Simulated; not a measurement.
# LaIrAl4Si2, r2SCAN: a self-consistent calculation at fixed positions

Program: an electronic-structure code (development build), plane waves with its own PAW datasets. The cell is a known structure type with other elements put in, at an estimated volume. It was generated, and needn't be a real material.

## Input

Lengths are in Å, energies in eV and positions fractional. Keys for the starting density, mixing and convergence are left out.

```yaml
crystal:
  lattice:
    - [4.205595, 0.0, 0.0]
    - [0.0, 4.205595, 0.0]
    - [0.0, 0.0, 8.291861]
  atoms:
    - { symbol: La, position: [0.0, 0.0, 0.5] }
    - { symbol: Ir, position: [0.0, 0.0, 0.0] }
    - { symbol: Al, position: [0.0, 0.5, 0.167] }
    - { symbol: Al, position: [0.5, 0.0, 0.167] }
    - { symbol: Al, position: [0.0, 0.5, 0.833] }
    - { symbol: Al, position: [0.5, 0.0, 0.833] }
    - { symbol: Si, position: [0.5, 0.5, 0.3578] }
    - { symbol: Si, position: [0.5, 0.5, 0.6422] }
kpoints:
  mp_grid: { grid: [4, 4, 2], shift: [0.0, 0.0, 0.0] }
magnetization:
  spin_polarized: false
scf:
  occupations: { method: fermi_dirac }
  lower_state_search: "off"
hamiltonian:
  pseudopotentials: { kind: paw }
  xc: r2scan
basis:
  ecutwfc: 500
```

## Result

- Free energy: -21658.9927 eV per cell, -2707.3741 eV per atom (its zero depends on the PAW datasets)
- Energy extrapolated to zero smearing: -21658.9565 eV per cell
- Valence electrons: 48
- k-points at the start of the run: 12
- Spin: not polarised

Electrons near each atom are the smooth valence density's integral over a sphere (radii in Å: La 1.40, Ir 1.40, Al 1.40, Si 1.40). The spheres may overlap, only waves up to 11 Å⁻¹ are summed, and the values aren't ionic charges.

| Atom | Electrons |
|---|---|
| La 1 | 8.23 |
| Ir 2 | 16.40 |
| Al 3 | 2.29 |
| Al 4 | 2.29 |
| Al 5 | 2.29 |
| Al 6 | 2.29 |
| Si 7 | 3.54 |
| Si 8 | 3.54 |

Long-wave Fourier components of the smooth valence density, as its integral over the cell times exp(-iG·r), in electrons:

| h k l | d, Å | Re | Im |
|---|---|---|---|
| 0 0 1 | 8.292 | 7.02 | 0.00 |
| 0 1 0 | 4.206 | 14.9 | 0.00 |
| 1 0 0 | 4.206 | 14.9 | 0.00 |
| 0 0 2 | 4.146 | 15.6 | 0.00 |
| 0 1 1 | 3.751 | 8.89 | 0.00 |
| 0 1 -1 | 3.751 | 8.89 | 0.00 |
| 1 0 1 | 3.751 | 8.89 | 0.00 |
| 1 0 -1 | 3.751 | 8.89 | 0.00 |
| 1 1 0 | 2.974 | 13.9 | 0.00 |
| 1 -1 0 | 2.974 | 13.9 | 0.00 |
| 0 1 2 | 2.953 | 14.1 | 0.00 |
| 0 1 -2 | 2.953 | 14.1 | 0.00 |
| 1 0 2 | 2.953 | 14.1 | 0.00 |
| 1 0 -2 | 2.953 | 14.1 | 0.00 |

This state isn't known to be the ground state.
